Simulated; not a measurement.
# H8Br2N4Zn, r2SCAN: a self-consistent calculation at fixed positions

Program: an electronic-structure code (development build), plane waves with its own PAW datasets. The cell is a known structure type with other elements put in, at an estimated volume. It was generated, and needn't be a real material.

## Input

Lengths are in Å, energies in eV and positions fractional. Keys for the starting density, mixing and convergence are left out.

```yaml
crystal:
  lattice:
    - [4.564257, 4.021014, 0.0]
    - [4.564257, -4.021014, 0.0]
    - [1.122817, 0.0, -4.04053]
  atoms:
    - { symbol: H, position: [0.325, 0.999, 0.464] }
    - { symbol: H, position: [0.001, 0.675, 0.536] }
    - { symbol: H, position: [0.675, 0.001, 0.536] }
    - { symbol: H, position: [0.999, 0.325, 0.464] }
    - { symbol: Br, position: [0.2868, 0.2868, 0.0] }
    - { symbol: Br, position: [0.7132, 0.7132, 0.0] }
    - { symbol: "N", position: [0.239, 0.855, 0.619] }
    - { symbol: "N", position: [0.145, 0.761, 0.381] }
    - { symbol: "N", position: [0.761, 0.145, 0.381] }
    - { symbol: "N", position: [0.855, 0.239, 0.619] }
    - { symbol: H, position: [0.384, 0.734, 0.67] }
    - { symbol: H, position: [0.266, 0.616, 0.33] }
    - { symbol: H, position: [0.616, 0.266, 0.33] }
    - { symbol: H, position: [0.734, 0.384, 0.67] }
    - { symbol: Zn, position: [0.0, 0.0, 0.0] }
kpoints:
  mp_grid: { grid: [3, 3, 5], shift: [0.5, 0.5, 0.5] }
magnetization:
  spin_polarized: false
scf:
  occupations: { method: fermi_dirac, width: 0.0312 }
  lower_state_search: "off"
hamiltonian:
  pseudopotentials: { kind: paw }
  xc: r2scan
basis:
  ecutwfc: 500
```

## Result

- Free energy: -10582.5406 eV per cell, -705.5027 eV per atom (its zero depends on the PAW datasets)
- Energy extrapolated to zero smearing: -10582.5406 eV per cell
- Valence electrons: 54
- k-points at the start of the run: 16
- Spin: not polarised

Electrons near each atom are the smooth valence density's integral over a sphere (radii in Å: H 0.66, Br 1.40, N 1.02, Zn 1.40). The spheres may overlap, only waves up to 11 Å⁻¹ are summed, and the values aren't ionic charges.

| Atom | Electrons |
|---|---|
| H 1 | 0.83 |
| H 2 | 0.83 |
| H 3 | 0.83 |
| H 4 | 0.83 |
| Br 5 | 6.16 |
| Br 6 | 6.16 |
| N 7 | 5.31 |
| N 8 | 5.31 |
| N 9 | 5.31 |
| N 10 | 5.31 |
| H 11 | 0.82 |
| H 12 | 0.82 |
| H 13 | 0.82 |
| H 14 | 0.82 |
| Zn 15 | 11.31 |

Long-wave Fourier components of the smooth valence density, as its integral over the cell times exp(-iG·r), in electrons:

| h k l | d, Å | Re | Im |
|---|---|---|---|
| 0 1 0 | 5.935 | 13.8 | 0.00 |
| 1 0 0 | 5.935 | 13.8 | 0.00 |
| 1 1 0 | 4.398 | 16.0 | 0.00 |
| 0 0 1 | 4.040 | 2.83 | 0.00 |
| 1 -1 0 | 4.021 | 3.39 | 0.00 |
| 0 1 1 | 3.662 | 3.98 | 0.00 |
| 1 0 1 | 3.662 | 3.98 | 0.00 |
| 1 1 1 | 3.475 | 0.46 | 0.00 |
| 0 1 -1 | 3.090 | 3.14 | 0.00 |
| 1 0 -1 | 3.090 | 3.14 | 0.00 |
| 0 2 0 | 2.967 | -5.52 | 0.00 |
| 2 0 0 | 2.967 | -5.52 | 0.00 |
| 1 -1 1 | 2.850 | 21.9 | 0.00 |
| 1 -1 -1 | 2.850 | 21.9 | 0.00 |

This state isn't known to be the ground state.
